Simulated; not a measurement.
# P4Li2O7, PBEsol: a self-consistent calculation at fixed positions

Program: an electronic-structure code (development build), plane waves with its own PAW datasets. The cell is a crystal's, with a point defect. It was generated, and needn't be a real material.

## Input

Lengths are in Å, energies in eV and positions fractional. Keys for the starting density, mixing and convergence are left out.

```yaml
crystal:
  lattice:
    - [0.0018, -0.002629, 3.056661]
    - [-0.006284, -9.675584, 0.008364]
    - [4.717009, 0.001749, 1.531122]
  atoms:
    - { symbol: P, position: [0.85435, 0.938532, 0.251274] }
    - { symbol: P, position: [0.096219, 0.056373, 0.756818] }
    - { symbol: P, position: [0.873834, 0.546241, 0.251645] }
    - { symbol: P, position: [0.128754, 0.433517, 0.737687] }
    - { symbol: Li, position: [0.640857, 0.746881, 0.769992] }
    - { symbol: Li, position: [0.382512, 0.254604, 0.24301] }
    - { symbol: O, position: [0.506479, 0.996325, 0.022717] }
    - { symbol: O, position: [0.507962, 0.492064, 0.991379] }
    - { symbol: O, position: [0.927938, 0.74572, 0.133145] }
    - { symbol: O, position: [0.063651, 0.252811, 0.878575] }
    - { symbol: O, position: [0.75653, 0.097311, 0.473533] }
    - { symbol: O, position: [0.191669, 0.893205, 0.531071] }
    - { symbol: O, position: [0.721526, 0.401365, 0.479071] }
kpoints:
  mp_grid: { grid: [6, 2, 4], shift: [0.0, 0.0, 0.5] }
magnetization:
  spin_polarized: false
scf:
  occupations: { method: fermi_dirac }
  lower_state_search: "off"
hamiltonian:
  pseudopotentials: { kind: paw }
  xc: pbesol
basis:
  ecutwfc: 420
```

## Result

- Free energy: -7285.9548 eV per cell, -560.4581 eV per atom (its zero depends on the PAW datasets)
- Energy extrapolated to zero smearing: -7285.8979 eV per cell
- Valence electrons: 68
- k-points at the start of the run: 24
- Spin: not polarised

Electrons near each atom are the smooth valence density's integral over a sphere (radii in Å: P 1.39, Li 1.40, O 0.95). The spheres may overlap, only waves up to 11 Å⁻¹ are summed, and the values aren't ionic charges.

| Atom | Electrons |
|---|---|
| P 1 | 5.37 |
| P 2 | 5.01 |
| P 3 | 5.04 |
| P 4 | 5.11 |
| Li 5 | 2.56 |
| Li 6 | 2.64 |
| O 7 | 5.70 |
| O 8 | 5.65 |
| O 9 | 5.57 |
| O 10 | 5.62 |
| O 11 | 5.65 |
| O 12 | 5.65 |
| O 13 | 5.76 |

Long-wave Fourier components of the smooth valence density, as its integral over the cell times exp(-iG·r), in electrons:

| h k l | d, Å | Re | Im |
|---|---|---|---|
| 0 1 0 | 9.676 | 4.12 | -3.61 |
| 0 2 0 | 4.838 | 9.33 | 6.58 |
| 0 0 1 | 4.716 | 2.57 | -1.37 |
| 0 1 -1 | 4.242 | -9.38 | 2.64 |
| 0 1 1 | 4.237 | 1.90 | 2.39 |
| 0 2 -1 | 3.379 | -0.83 | -3.45 |
| 0 2 1 | 3.375 | -3.02 | -4.54 |
| 0 3 0 | 3.225 | -1.17 | -5.15 |
| 1 0 1 | 2.909 | 1.99 | -2.77 |
| 1 0 0 | 2.907 | 2.04 | 5.52 |
| 1 1 1 | 2.787 | -2.01 | 2.31 |
| 1 1 0 | 2.785 | 1.84 | -1.45 |
| 1 -1 1 | 2.785 | -0.32 | 5.67 |
| 1 -1 0 | 2.782 | 1.79 | -4.18 |

This state isn't known to be the ground state.
